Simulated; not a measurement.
# PrS3, PBE0: a self-consistent calculation at fixed positions

Program: an electronic-structure code (development build), plane waves with its own PAW datasets. The cell is a known structure type with other elements put in, at an estimated volume. It was generated, and needn't be a real material.

## Input

Lengths are in Å, energies in eV and positions fractional. Keys for the starting density, mixing and convergence are left out.

```yaml
crystal:
  lattice:
    - [4.546467, 0.0, 0.0]
    - [0.0, 4.546467, 0.0]
    - [0.0, 0.0, 4.546467]
  atoms:
    - { symbol: Pr, position: [0.0, 0.0, 0.0], spin: 2.0 }
    - { symbol: S, position: [0.0, 0.5, 0.5] }
    - { symbol: S, position: [0.5, 0.0, 0.5] }
    - { symbol: S, position: [0.5, 0.5, 0.0] }
kpoints:
  mp_grid: { grid: [2, 2, 2], shift: [0, 0, 0] }
magnetization:
  spin_polarized: true
scf:
  occupations: { method: fermi_dirac }
hamiltonian:
  pseudopotentials: { kind: paw }
  xc: pbe0
basis:
  ecutwfc: 420
```

## Result

The hybrid ran on the mesh above. Its free energy and density were then corrected to a 4×4×4 mesh, by adding the change that a PBE run showed between the two meshes.

- Free energy: -9646.9173 eV per cell, -2411.7293 eV per atom (its zero depends on the PAW datasets)
- Valence electrons: 31
- Spin: collinear
- Total spin moment of the cell: about 3.0 μB

Electrons near each atom are the smooth valence density's integral over a sphere (radii in Å: Pr 1.40, S 1.32). The spheres may overlap, only waves up to 11 Å⁻¹ are summed, and the values aren't ionic charges. The spin moments are the program's own, from other spheres that don't overlap.

| Atom | Electrons | Spin moment, μB |
|---|---|---|
| Pr 1 | 10.09 | 2.03 |
| S 2 | 5.02 | 0.56 |
| S 3 | 5.04 | 0.30 |
| S 4 | 5.02 | 0.56 |

Long-wave Fourier components of the smooth valence density, as its integral over the cell times exp(-iG·r), in electrons:

| h k l | d, Å | Re | Im |
|---|---|---|---|
| 0 0 1 | 4.546 | 4.21 | 0.00 |
| 0 1 0 | 4.546 | 4.23 | 0.00 |
| 1 0 0 | 4.546 | 4.20 | 0.00 |
| 0 1 1 | 3.215 | 3.05 | 0.00 |
| 0 1 -1 | 3.215 | 3.05 | 0.00 |
| 1 0 1 | 3.215 | 3.08 | 0.00 |
| 1 0 -1 | 3.215 | 3.08 | 0.00 |
| 1 1 0 | 3.215 | 3.05 | 0.00 |
| 1 -1 0 | 3.215 | 3.05 | 0.00 |
| 1 1 1 | 2.625 | 10.3 | 0.00 |
| 1 1 -1 | 2.625 | 10.3 | 0.00 |
| 1 -1 1 | 2.625 | 10.3 | 0.00 |
| 1 -1 -1 | 2.625 | 10.3 | 0.00 |
| 0 0 2 | 2.273 | 7.27 | 0.00 |

This state isn't known to be the ground state. A hybrid can settle in a wrong state on a partly filled d or f shell, so these values are doubtful.
